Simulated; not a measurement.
# P4Cr2, PBE +U: a self-consistent calculation at fixed positions

Program: an electronic-structure code (development build), plane waves with its own PAW datasets. The cell matches entry 2107004 of the Crystallography Open Database, at 0.991 times its volume per atom.

## Input

Lengths are in Å, energies in eV and positions fractional. Keys for the starting density, mixing and convergence are left out.

```yaml
crystal:
  lattice:
    - [4.09437038, 1.51251914, 0.0]
    - [4.09437038, -1.51251914, 0.0]
    - [3.4816755, 0.0, -6.16135691]
  atoms:
    - { symbol: P, position: [0.6017, 0.6017, 0.5995] }
    - { symbol: P, position: [0.3983, 0.3983, 0.4005] }
    - { symbol: P, position: [0.1437, 0.1437, 0.9712] }
    - { symbol: P, position: [0.8563, 0.8563, 0.0288] }
    - { symbol: Cr, position: [0.8426, 0.8426, 0.7042], spin: 3, spin_axis: [0.49197, 0.0, -0.87061] }
    - { symbol: Cr, position: [0.1574, 0.1574, 0.2958], spin: -3, spin_axis: [0.49197, 0.0, -0.87061] }
kpoints:
  mp_grid: { grid: [6, 6, 3], shift: [0.5, 0.5, 0.0] }
magnetization:
  noncollinear: true
  spin_orbit: false
scf:
  occupations: { method: gaussian, width: 0.0775 }
hamiltonian:
  pseudopotentials: { kind: paw }
  xc: pbe
  hubbard:
    projectors: all-electron-ortho-atomic
    sites: [{ species: Cr, l: d, u_eff: 1.41 }]
basis:
  ecutwfc: 420
```

## Result

- Free energy: -9777.5128 eV per cell, -1629.5855 eV per atom (its zero depends on the PAW datasets)
- Energy extrapolated to zero smearing: -9777.5105 eV per cell
- Valence electrons: 48
- k-points at the start of the run: 57
- Spin: spinor wavefunctions, with every site's spin moment under 0.01 μB

Electrons near each atom are the smooth valence density's integral over a sphere (radii in Å: P 1.39, Cr 1.40). The spheres may overlap, only waves up to 11 Å⁻¹ are summed, and the values aren't ionic charges.

| Atom | Electrons |
|---|---|
| P 1 | 4.85 |
| P 2 | 4.85 |
| P 3 | 5.05 |
| P 4 | 5.05 |
| Cr 5 | 14.17 |
| Cr 6 | 14.17 |

Eigenvalues of the Hubbard occupation matrices (spin and orbital together):

- Cr 5 3d: 0.44 0.44 0.53 0.53 0.55 0.55 0.60 0.60 0.64 0.64
- Cr 6 3d: 0.44 0.44 0.53 0.53 0.55 0.55 0.60 0.60 0.64 0.64

Long-wave Fourier components of the smooth valence density, as its integral over the cell times exp(-iG·r), in electrons:

| h k l | d, Å | Re | Im |
|---|---|---|---|
| 0 0 1 | 6.161 | -5.80 | 0.00 |
| 1 1 1 | 4.074 | -15.5 | 0.00 |
| 1 1 0 | 3.565 | -8.04 | 0.00 |
| 1 1 2 | 3.254 | 13.7 | 0.00 |
| 0 0 2 | 3.081 | -11.6 | 0.00 |
| 0 1 0 | 2.785 | 9.37 | 0.00 |
| 1 0 0 | 2.785 | 9.37 | 0.00 |
| 0 1 1 | 2.743 | -14.0 | 0.00 |
| 1 0 1 | 2.743 | -14.0 | 0.00 |
| 1 1 -1 | 2.583 | 13.9 | 0.00 |
| 0 1 -1 | 2.372 | 12.7 | 0.00 |
| 1 0 -1 | 2.372 | 12.7 | 0.00 |
| 1 1 3 | 2.348 | 6.81 | 0.00 |
| 0 1 2 | 2.297 | 1.64 | 0.00 |

This state isn't known to be the ground state.
